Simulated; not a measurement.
# In2O6Si2, r2SCAN with spin-orbit coupling: a self-consistent calculation at fixed positions

Program: an electronic-structure code (development build), plane waves with its own PAW datasets. The cell is a known structure type with other elements put in, at an estimated volume. It was generated, and needn't be a real material.

## Input

Lengths are in Å, energies in eV and positions fractional. Keys for the starting density, mixing and convergence are left out.

```yaml
crystal:
  lattice:
    - [2.552463, 4.420991, 0.0]
    - [-2.552463, 4.420991, 0.0]
    - [-2.552463, 1.47366, 5.448275]
  atoms:
    - { symbol: In, position: [0.0, 0.0, 0.0] }
    - { symbol: In, position: [0.5, 0.0, 0.5] }
    - { symbol: O, position: [0.9638, 0.7862, 0.75] }
    - { symbol: O, position: [0.25, 0.2138, 0.75] }
    - { symbol: O, position: [0.5362, 0.5, 0.75] }
    - { symbol: O, position: [0.0362, 0.2138, 0.25] }
    - { symbol: O, position: [0.75, 0.7862, 0.25] }
    - { symbol: O, position: [0.4638, 0.5, 0.25] }
    - { symbol: Si, position: [0.25, 0.5, 0.75] }
    - { symbol: Si, position: [0.75, 0.5, 0.25] }
kpoints:
  mp_grid: { grid: [4, 5, 4], shift: [0.0, 0.0, 0.0] }
magnetization:
  noncollinear: true
  spin_orbit: true
scf:
  occupations: { method: fermi_dirac, width: 0.0112 }
hamiltonian:
  pseudopotentials: { kind: paw_fr }
  xc: r2scan
basis:
  ecutwfc: 500
```

## Result

- Free energy: -15893.5132 eV per cell, -1589.3513 eV per atom (its zero depends on the PAW datasets)
- Energy extrapolated to zero smearing: -15893.5119 eV per cell
- Valence electrons: 70
- k-points at the start of the run: 42
- Spin: spinor wavefunctions, with every site's spin moment under 0.01 μB

Electrons near each atom are the smooth valence density's integral over a sphere (radii in Å: In 1.40, O 0.95, Si 1.40). The spheres may overlap, only waves up to 11 Å⁻¹ are summed, and the values aren't ionic charges.

| Atom | Electrons |
|---|---|
| In 1 | 11.41 |
| In 2 | 11.41 |
| O 3 | 5.97 |
| O 4 | 5.97 |
| O 5 | 5.97 |
| O 6 | 5.97 |
| O 7 | 5.97 |
| O 8 | 5.97 |
| Si 9 | 8.73 |
| Si 10 | 8.73 |

Long-wave Fourier components of the smooth valence density, as its integral over the cell times exp(-iG·r), in electrons:

| h k l | d, Å | Re | Im |
|---|---|---|---|
| 0 1 0 | 3.889 | 9.14 | 0.00 |
| 1 0 -1 | 3.889 | 9.14 | 0.00 |
| 1 1 1 | 3.889 | 9.14 | 0.00 |
| 0 1 2 | 3.001 | 22.1 | 0.00 |
| 1 0 1 | 3.001 | 22.1 | 0.00 |
| 1 1 -1 | 3.001 | 22.1 | 0.00 |
| 0 0 2 | 2.724 | -13.4 | 0.00 |
| 1 -1 -1 | 2.553 | 2.99 | 0.00 |
| 1 2 1 | 2.553 | 2.99 | 0.00 |
| 2 1 0 | 2.553 | 2.99 | 0.00 |
| 1 2 0 | 2.311 | -17.6 | 0.00 |
| 1 -1 0 | 2.311 | 17.6 | 0.00 |
| 1 -1 -2 | 2.311 | -17.6 | 0.00 |
| 2 1 -1 | 2.311 | 17.6 | 0.00 |

This state isn't known to be the ground state.
